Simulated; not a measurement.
# P2Lu2Cu2Te6, r2SCAN: a self-consistent calculation at fixed positions

Program: an electronic-structure code (development build), plane waves with its own PAW datasets. The cell is a known structure type with other elements put in, at an estimated volume. It was generated, and needn't be a real material.

## Input

Lengths are in Å, energies in eV and positions fractional. Keys for the starting density, mixing and convergence are left out.

```yaml
crystal:
  lattice:
    - [4.213765, 0.0, 0.0]
    - [2.106882, -7.010805, 0.0]
    - [0.0, 0.0, -10.910429]
  atoms:
    - { symbol: P, position: [0.75518, 0.48964, 0.75] }
    - { symbol: P, position: [0.24482, 0.51036, 0.25] }
    - { symbol: Lu, position: [0.0, 0.0, 0.0] }
    - { symbol: Lu, position: [0.0, 0.0, 0.5] }
    - { symbol: Cu, position: [0.47008, 0.05984, 0.75] }
    - { symbol: Cu, position: [0.52992, 0.94016, 0.25] }
    - { symbol: Te, position: [0.08013, 0.83974, 0.75] }
    - { symbol: Te, position: [0.91987, 0.16026, 0.25] }
    - { symbol: Te, position: [0.35886, 0.28228, 0.93912] }
    - { symbol: Te, position: [0.64114, 0.71772, 0.43912] }
    - { symbol: Te, position: [0.64114, 0.71772, 0.06088] }
    - { symbol: Te, position: [0.35886, 0.28228, 0.56088] }
kpoints:
  mp_grid: { grid: [5, 3, 2], shift: [0.0, 0.5, 0.0] }
magnetization:
  spin_polarized: false
scf:
  occupations: { method: fermi_dirac, width: 0.0584 }
  lower_state_search: "off"
hamiltonian:
  pseudopotentials: { kind: paw }
  xc: r2scan
basis:
  ecutwfc: 500
```

## Result

- Free energy: -86239.2797 eV per cell, -7186.6066 eV per atom (its zero depends on the PAW datasets)
- Energy extrapolated to zero smearing: -86239.2330 eV per cell
- Valence electrons: 194
- k-points at the start of the run: 16
- Spin: not polarised

Electrons near each atom are the smooth valence density's integral over a sphere (radii in Å: P 1.39, Lu 1.40, Cu 1.40, Te 1.40). The spheres may overlap, only waves up to 11 Å⁻¹ are summed, and the values aren't ionic charges.

| Atom | Electrons |
|---|---|
| P 1 | 3.76 |
| P 2 | 3.76 |
| Lu 3 | 22.86 |
| Lu 4 | 22.86 |
| Cu 5 | 18.55 |
| Cu 6 | 18.55 |
| Te 7 | 14.20 |
| Te 8 | 14.20 |
| Te 9 | 14.15 |
| Te 10 | 14.15 |
| Te 11 | 14.15 |
| Te 12 | 14.15 |

Long-wave Fourier components of the smooth valence density, as its integral over the cell times exp(-iG·r), in electrons:

| h k l | d, Å | Re | Im |
|---|---|---|---|
| 0 1 0 | 7.011 | 74.6 | 0.00 |
| 0 1 1 | 5.898 | 10.3 | 0.00 |
| 0 1 -1 | 5.898 | -10.3 | 0.00 |
| 0 0 2 | 5.455 | 13.5 | 0.00 |
| 0 1 2 | 4.305 | -4.30 | 0.00 |
| 0 1 -2 | 4.305 | -4.30 | 0.00 |
| 1 0 0 | 4.035 | -1.24 | 0.00 |
| 1 1 0 | 4.035 | -1.25 | 0.00 |
| 1 0 1 | 3.785 | 24.7 | 0.00 |
| 1 0 -1 | 3.785 | -24.7 | 0.00 |
| 1 1 1 | 3.785 | -24.7 | 0.00 |
| 1 1 -1 | 3.785 | 24.7 | 0.00 |
| 0 2 0 | 3.505 | 16.0 | 0.00 |
| 0 2 1 | 3.337 | -4.25 | 0.00 |

This state isn't known to be the ground state.
